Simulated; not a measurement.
# S6Pb2TeMg, r2SCAN: a self-consistent calculation at fixed positions

Program: an electronic-structure code (development build), plane waves with its own PAW datasets. The cell is a known structure type with other elements put in, then strained and with its atoms displaced. It was generated, and needn't be a real material.

## Input

Lengths are in Å, energies in eV and positions fractional. Keys for the starting density, mixing and convergence are left out.

```yaml
crystal:
  lattice:
    - [-0.009395, 4.465733, 4.461398]
    - [4.456594, -0.001434, 4.453437]
    - [4.45771, 4.458889, -0.00255]
  atoms:
    - { symbol: S, position: [0.714003, 0.258868, 0.277066] }
    - { symbol: S, position: [0.237545, 0.749577, 0.254222] }
    - { symbol: S, position: [0.272892, 0.743643, 0.717149] }
    - { symbol: S, position: [0.731723, 0.286784, 0.733293] }
    - { symbol: S, position: [0.234487, 0.29183, 0.727756] }
    - { symbol: S, position: [0.727729, 0.762054, 0.240793] }
    - { symbol: Pb, position: [0.2337, 0.254287, 0.259532] }
    - { symbol: Pb, position: [0.754955, 0.784929, 0.736725] }
    - { symbol: Te, position: [0.47364, 0.54982, 0.496275] }
    - { symbol: Mg, position: [0.003788, 0.014606, 0.983539] }
kpoints:
  mp_grid: { grid: [4, 4, 4], shift: [0.0, 0.0, 0.0] }
magnetization:
  spin_polarized: false
scf:
  occupations: { method: fermi_dirac, width: 0.0503 }
  lower_state_search: "off"
hamiltonian:
  pseudopotentials: { kind: paw }
  xc: r2scan
basis:
  ecutwfc: 500
```

## Result

- Free energy: -38190.6615 eV per cell, -3819.0661 eV per atom (its zero depends on the PAW datasets)
- Energy extrapolated to zero smearing: -38190.6591 eV per cell
- Valence electrons: 90
- k-points at the start of the run: 36
- Spin: not polarised

Electrons near each atom are the smooth valence density's integral over a sphere (radii in Å: S 1.32, Pb 1.40, Te 1.40, Mg 1.40). The spheres may overlap, only waves up to 11 Å⁻¹ are summed, and the values aren't ionic charges.

| Atom | Electrons |
|---|---|
| S 1 | 5.62 |
| S 2 | 5.80 |
| S 3 | 6.36 |
| S 4 | 5.71 |
| S 5 | 5.72 |
| S 6 | 5.84 |
| Pb 7 | 11.77 |
| Pb 8 | 11.79 |
| Te 9 | 15.92 |
| Mg 10 | 9.66 |

Long-wave Fourier components of the smooth valence density, as its integral over the cell times exp(-iG·r), in electrons:

| h k l | d, Å | Re | Im |
|---|---|---|---|
| 1 0 0 | 5.161 | -4.69 | -2.31 |
| 0 0 1 | 5.150 | -8.54 | 0.46 |
| 0 1 0 | 5.148 | -3.96 | 3.05 |
| 1 1 1 | 5.146 | -6.97 | 1.46 |
| 1 0 1 | 4.463 | 8.06 | 3.13 |
| 0 1 1 | 4.462 | 8.23 | -2.46 |
| 1 1 0 | 4.459 | 8.48 | -0.45 |
| 1 -1 0 | 3.158 | 25.3 | 7.60 |
| 1 0 -1 | 3.158 | 26.6 | 0.93 |
| 2 1 1 | 3.156 | 26.3 | -1.66 |
| 1 1 2 | 3.152 | 26.5 | -1.28 |
| 0 1 -1 | 3.152 | 25.8 | -4.39 |
| 1 2 1 | 3.150 | 25.0 | -8.02 |
| 1 -1 -1 | 2.694 | 0.35 | -4.01 |

This state isn't known to be the ground state.
